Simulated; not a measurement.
# Ni3La, PBE: a self-consistent calculation at fixed positions

Program: an electronic-structure code (development build), plane waves with its own PAW datasets. The cell is a known structure type with other elements put in, at an estimated volume. It was generated, and needn't be a real material.

## Input

Lengths are in Å, energies in eV and positions fractional. Keys for the starting density, mixing and convergence are left out.

```yaml
crystal:
  lattice:
    - [0.0, 3.48384, 3.48384]
    - [3.48384, 0.0, 3.48384]
    - [3.48384, 3.48384, 0.0]
  atoms:
    - { symbol: Ni, position: [0.25, 0.25, 0.25] }
    - { symbol: Ni, position: [0.75, 0.75, 0.75] }
    - { symbol: Ni, position: [0.5, 0.5, 0.5] }
    - { symbol: La, position: [0.0, 0.0, 0.0] }
kpoints:
  mp_grid: { grid: [5, 5, 5], shift: [0.0, 0.0, 0.0] }
magnetization:
  spin_polarized: false
scf:
  occupations: { method: fermi_dirac }
  lower_state_search: "off"
hamiltonian:
  pseudopotentials: { kind: paw }
  xc: pbe
basis:
  ecutwfc: 420
```

## Result

- Free energy: -23767.9188 eV per cell, -5941.9797 eV per atom (its zero depends on the PAW datasets)
- Energy extrapolated to zero smearing: -23767.8150 eV per cell
- Valence electrons: 65
- k-points at the start of the run: 10
- Spin: not polarised

Electrons near each atom are the smooth valence density's integral over a sphere (radii in Å: Ni 1.38, La 1.40). The spheres may overlap, only waves up to 11 Å⁻¹ are summed, and the values aren't ionic charges.

| Atom | Electrons |
|---|---|
| Ni 1 | 17.18 |
| Ni 2 | 17.18 |
| Ni 3 | 17.04 |
| La 4 | 8.13 |

Long-wave Fourier components of the smooth valence density, as the integral over the cell of the density times exp(-iG·r), in electrons:

| h k l | d, Å | Re | Im |
|---|---|---|---|
| 0 1 0 | 4.023 | -9.29 | 0.00 |
| 1 0 0 | 4.023 | -9.29 | 0.00 |
| 1 1 1 | 4.023 | -9.29 | 0.00 |
| 0 0 1 | 4.023 | -9.29 | 0.00 |
| 0 1 1 | 3.484 | -9.54 | 0.00 |
| 1 0 1 | 3.484 | -9.54 | 0.00 |
| 1 1 0 | 3.484 | -9.54 | 0.00 |
| 1 2 1 | 2.463 | 39.2 | 0.00 |
| 2 1 1 | 2.463 | 39.2 | 0.00 |
| 0 1 -1 | 2.463 | 39.2 | 0.00 |
| 1 0 -1 | 2.463 | 39.2 | 0.00 |
| 1 1 2 | 2.463 | 39.2 | 0.00 |
| 1 -1 0 | 2.463 | 39.2 | 0.00 |
| 1 2 2 | 2.101 | -9.18 | 0.00 |

This state isn't known to be the ground state. Spin polarisation was switched off, and a magnetic state may lie much lower.
